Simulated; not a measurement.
# SnCa3O, r2SCAN: a self-consistent calculation at fixed positions

Program: an electronic-structure code (development build), plane waves with its own PAW datasets. The cell is a known structure type with other elements put in, at an estimated volume. It was generated, and needn't be a real material.

## Input

Lengths are in Å, energies in eV and positions fractional. Keys for the starting density, mixing and convergence are left out.

```yaml
crystal:
  lattice:
    - [4.825399, 0.0, 0.0]
    - [0.0, 4.825399, 0.0]
    - [0.0, 0.0, 4.825399]
  atoms:
    - { symbol: Sn, position: [0.5, 0.5, 0.5] }
    - { symbol: Ca, position: [0.5, 0.0, 0.0] }
    - { symbol: Ca, position: [0.0, 0.5, 0.0] }
    - { symbol: Ca, position: [0.0, 0.0, 0.5] }
    - { symbol: O, position: [0.0, 0.0, 0.0] }
kpoints:
  mp_grid: { grid: [4, 4, 4], shift: [0.0, 0.0, 0.0] }
magnetization:
  spin_polarized: false
scf:
  occupations: { method: cold, width: 0.1605 }
  lower_state_search: "off"
hamiltonian:
  pseudopotentials: { kind: paw }
  xc: r2scan
basis:
  ecutwfc: 500
```

## Result

- Free energy: -12078.6285 eV per cell, -2415.7257 eV per atom (its zero depends on the PAW datasets)
- Energy extrapolated to zero smearing: -12078.6279 eV per cell
- Valence electrons: 50
- k-points at the start of the run: 10
- Spin: not polarised

Electrons near each atom are the smooth valence density's integral over a sphere (radii in Å: Sn 1.40, Ca 1.40, O 0.95). The spheres may overlap, only waves up to 11 Å⁻¹ are summed, and the values aren't ionic charges.

| Atom | Electrons |
|---|---|
| Sn 1 | 12.38 |
| Ca 2 | 8.49 |
| Ca 3 | 8.49 |
| Ca 4 | 8.49 |
| O 5 | 5.69 |

Long-wave Fourier components of the smooth valence density, as its integral over the cell times exp(-iG·r), in electrons:

| h k l | d, Å | Re | Im |
|---|---|---|---|
| 0 0 1 | 4.825 | 1.77 | 0.00 |
| 0 1 0 | 4.825 | 1.77 | 0.00 |
| 1 0 0 | 4.825 | 1.77 | 0.00 |
| 0 1 1 | 3.412 | 7.87 | 0.00 |
| 0 1 -1 | 3.412 | 7.87 | 0.00 |
| 1 0 1 | 3.412 | 7.87 | 0.00 |
| 1 0 -1 | 3.412 | 7.87 | 0.00 |
| 1 1 0 | 3.412 | 7.87 | 0.00 |
| 1 -1 0 | 3.412 | 7.87 | 0.00 |
| 1 1 1 | 2.786 | -19.0 | 0.00 |
| 1 1 -1 | 2.786 | -19.0 | 0.00 |
| 1 -1 1 | 2.786 | -19.0 | 0.00 |
| 1 -1 -1 | 2.786 | -19.0 | 0.00 |
| 0 0 2 | 2.413 | 24.1 | 0.00 |

This state isn't known to be the ground state.
